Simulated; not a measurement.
# Sc5Pd4Si6, r2SCAN: a self-consistent calculation at fixed positions

Program: an electronic-structure code (development build), plane waves with its own PAW datasets. The cell matches entry 7047198 of the Crystallography Open Database, at 1.028 times its volume per atom.

## Input

Lengths are in Å, energies in eV and positions fractional. Keys for the starting density, mixing and convergence are left out.

```yaml
crystal:
  lattice:
    - [-2.006834, 4.773871, 6.640665]
    - [4.013669, 0.0, 0.0]
    - [2.006834, 4.773871, -6.640665]
  atoms:
    - { symbol: Sc, position: [0.0, 0.0, 0.0] }
    - { symbol: Sc, position: [0.27248, 0.27248, 0.72752] }
    - { symbol: Sc, position: [0.72752, 0.72752, 0.27248] }
    - { symbol: Sc, position: [0.6719, 0.5, 0.6719] }
    - { symbol: Sc, position: [0.3281, 0.5, 0.3281] }
    - { symbol: Pd, position: [0.43572, 0.16844, 0.09884] }
    - { symbol: Pd, position: [0.90116, 0.16844, 0.56428] }
    - { symbol: Pd, position: [0.56428, 0.83156, 0.90116] }
    - { symbol: Pd, position: [0.09884, 0.83156, 0.43572] }
    - { symbol: Si, position: [0.72997, 0.35364, 0.02269] }
    - { symbol: Si, position: [0.97731, 0.35364, 0.27003] }
    - { symbol: Si, position: [0.27003, 0.64636, 0.97731] }
    - { symbol: Si, position: [0.02269, 0.64636, 0.72997] }
    - { symbol: Si, position: [0.41114, 0.91114, 0.58886] }
    - { symbol: Si, position: [0.58886, 0.08886, 0.41114] }
kpoints:
  mp_grid: { grid: [3, 5, 3], shift: [0.5, 0.0, 0.5] }
magnetization:
  spin_polarized: false
scf:
  occupations: { method: fermi_dirac, width: 0.0476 }
  lower_state_search: "off"
hamiltonian:
  pseudopotentials: { kind: paw }
  xc: r2scan
basis:
  ecutwfc: 500
```

## Result

- Free energy: -42495.2824 eV per cell, -2833.0188 eV per atom (its zero depends on the PAW datasets)
- Energy extrapolated to zero smearing: -42495.2626 eV per cell
- Valence electrons: 151
- k-points at the start of the run: 16
- Spin: not polarised

Electrons near each atom are the smooth valence density's integral over a sphere (radii in Å: Sc 1.40, Pd 1.40, Si 1.40). The spheres may overlap, only waves up to 11 Å⁻¹ are summed, and the values aren't ionic charges.

| Atom | Electrons |
|---|---|
| Sc 1 | 9.32 |
| Sc 2 | 9.59 |
| Sc 3 | 9.59 |
| Sc 4 | 9.54 |
| Sc 5 | 9.54 |
| Pd 6 | 17.55 |
| Pd 7 | 17.55 |
| Pd 8 | 17.55 |
| Pd 9 | 17.55 |
| Si 10 | 3.62 |
| Si 11 | 3.62 |
| Si 12 | 3.62 |
| Si 13 | 3.62 |
| Si 14 | 3.74 |
| Si 15 | 3.74 |

Long-wave Fourier components of the smooth valence density, as its integral over the cell times exp(-iG·r), in electrons:

| h k l | d, Å | Re | Im |
|---|---|---|---|
| 0 0 1 | 7.752 | -5.73 | 0.00 |
| 1 0 0 | 7.752 | -5.73 | 0.00 |
| 1 0 -1 | 6.641 | -24.2 | 0.00 |
| 1 0 1 | 4.774 | -37.5 | 0.00 |
| 1 0 -2 | 4.016 | 8.01 | 0.00 |
| 2 0 -1 | 4.016 | 8.01 | 0.00 |
| 0 0 2 | 3.876 | 14.0 | 0.00 |
| 2 0 0 | 3.876 | 14.0 | 0.00 |
| 1 -1 -1 | 3.842 | 15.7 | 0.00 |
| 0 1 0 | 3.842 | 15.7 | 0.00 |
| 0 1 1 | 3.700 | 14.7 | 0.00 |
| 1 -1 0 | 3.700 | 14.7 | 0.00 |
| 2 0 -2 | 3.320 | 2.05 | 0.00 |
| 1 -1 -2 | 3.232 | 2.64 | 0.00 |

This state isn't known to be the ground state.
